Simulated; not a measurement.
# NdMg3, r2SCAN +U: a self-consistent calculation at fixed positions

Program: an electronic-structure code (development build), plane waves with its own PAW datasets. The cell matches entry 1523650 of the Crystallography Open Database, at 1.026 times its volume per atom.

## Input

Lengths are in Å, energies in eV and positions fractional. Keys for the starting density, mixing and convergence are left out.

```yaml
crystal:
  lattice:
    - [0.0, 3.727595, 3.727595]
    - [3.727595, 0.0, 3.727595]
    - [3.727595, 3.727595, 0.0]
  atoms:
    - { symbol: Nd, position: [0.0, 0.0, 0.0] }
    - { symbol: Mg, position: [0.5, 0.5, 0.5] }
    - { symbol: Mg, position: [0.25, 0.25, 0.25] }
    - { symbol: Mg, position: [0.75, 0.75, 0.75] }
kpoints:
  mp_grid: { grid: [4, 4, 4], shift: [0.0, 0.0, 0.0] }
magnetization:
  spin_polarized: false
scf:
  occupations: { method: tetrahedron }
hamiltonian:
  pseudopotentials: { kind: paw }
  xc: r2scan
  hubbard:
    projectors: all-electron-ortho-atomic
    sites: [{ species: Nd, l: f, u_eff: 5.01 }]
basis:
  ecutwfc: 500
```

## Result

- Free energy: -13120.3835 eV per cell, -3280.0959 eV per atom (its zero depends on the PAW datasets)
- Valence electrons: 44
- k-points at the start of the run: 36 (the crystal's symmetry wasn't imposed)
- Spin: not polarised

Electrons near each atom are the smooth valence density's integral over a sphere (radii in Å: Nd 1.40, Mg 1.40). The spheres may overlap, only waves up to 11 Å⁻¹ are summed, and the values aren't ionic charges.

| Atom | Electrons |
|---|---|
| Nd 1 | 11.65 |
| Mg 2 | 8.82 |
| Mg 3 | 8.91 |
| Mg 4 | 8.91 |

Eigenvalues of the Hubbard occupation matrices (for one spin):

- Nd 1 4f: 0.00 0.00 0.00 0.00 0.00 0.78 0.98

Long-wave Fourier components of the smooth valence density, as its integral over the cell times exp(-iG·r), in electrons:

| h k l | d, Å | Re | Im |
|---|---|---|---|
| 0 0 1 | 4.304 | 1.10 | 0.00 |
| 0 1 0 | 4.304 | 1.11 | 0.00 |
| 1 0 0 | 4.304 | 1.11 | 0.00 |
| 1 1 1 | 4.304 | 1.10 | 0.00 |
| 0 1 1 | 3.728 | 0.52 | 0.00 |
| 1 0 1 | 3.728 | 0.52 | 0.00 |
| 1 1 0 | 3.728 | 0.52 | 0.00 |
| 0 1 -1 | 2.636 | 25.4 | 0.00 |
| 1 0 -1 | 2.636 | 25.4 | 0.00 |
| 1 1 2 | 2.636 | 25.4 | 0.00 |
| 1 2 1 | 2.636 | 25.4 | 0.00 |
| 1 -1 0 | 2.636 | 25.4 | 0.00 |
| 2 1 1 | 2.636 | 25.4 | 0.00 |
| 0 1 2 | 2.248 | -1.79 | 0.00 |

A later search on this cell and these settings reached a lower state, so the state above isn't the ground state.
